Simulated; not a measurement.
# Th4Ag2, a composed functional: a self-consistent calculation at fixed positions

Program: an electronic-structure code (development build), plane waves with its own PAW datasets. The cell is strained, with displaced atoms. It was generated, and needn't be a real material.

## Input

Lengths are in Å, energies in eV and positions fractional. Keys for the starting density, mixing and convergence are left out.

```yaml
crystal:
  lattice:
    - [0.024599, -0.024167, 5.891569]
    - [3.799055, -3.8443, 2.977456]
    - [3.746438, 3.816282, -2.945504]
  atoms:
    - { symbol: Th, position: [0.661235, 0.495617, 0.805748] }
    - { symbol: Th, position: [0.163734, 0.184769, 0.500063] }
    - { symbol: Th, position: [0.351319, 0.487026, 0.177886] }
    - { symbol: Th, position: [0.846264, 0.814887, 0.507605] }
    - { symbol: Ag, position: [0.249776, 0.992189, 0.000782] }
    - { symbol: Ag, position: [0.755225, 0.995838, 0.008916] }
kpoints:
  mp_grid: { grid: [4, 4, 4], shift: [0.5, 0.5, 0.0] }
magnetization:
  spin_polarized: false
scf:
  occupations: { method: fermi_dirac }
  lower_state_search: "off"
hamiltonian:
  pseudopotentials: { kind: paw }
  xc: { exchange: b88, correlation: lda }
basis:
  ecutwfc: 420
```

## Result

- Free energy: -68886.8925 eV per cell, -11481.1488 eV per atom (its zero depends on the PAW datasets)
- Energy extrapolated to zero smearing: -68886.7559 eV per cell
- Valence electrons: 86
- k-points at the start of the run: 32
- Spin: not polarised

Electrons near each atom are the smooth valence density's integral over a sphere (radii in Å: Th 1.40, Ag 1.40). The spheres may overlap, only waves up to 11 Å⁻¹ are summed, and the values aren't ionic charges.

| Atom | Electrons |
|---|---|
| Th 1 | 8.61 |
| Th 2 | 8.61 |
| Th 3 | 8.61 |
| Th 4 | 8.61 |
| Ag 5 | 18.27 |
| Ag 6 | 18.27 |

Long-wave Fourier components of the smooth valence density, as the integral over the cell of the density times exp(-iG·r), in electrons:

| h k l | d, Å | Re | Im |
|---|---|---|---|
| 0 1 0 | 5.387 | 23.2 | 0.35 |
| 0 0 1 | 5.348 | 23.1 | -0.28 |
| 1 1 -1 | 4.683 | 0.26 | 0.26 |
| 1 1 0 | 4.662 | 0.69 | 0.39 |
| 1 0 0 | 4.646 | 0.25 | 0.07 |
| 1 0 -1 | 4.625 | -0.02 | -0.67 |
| 0 1 -1 | 3.818 | 20.8 | 1.89 |
| 0 1 1 | 3.773 | 19.8 | -0.18 |
| 1 2 -1 | 2.970 | 11.9 | 0.07 |
| 1 2 0 | 2.954 | -9.95 | -0.01 |
| 1 1 -2 | 2.947 | -12.0 | 0.49 |
| 2 1 -1 | 2.946 | -10.5 | -1.75 |
| 1 -1 0 | 2.942 | 11.5 | -0.63 |
| 1 0 1 | 2.938 | -10.1 | 0.09 |

This state isn't known to be the ground state.
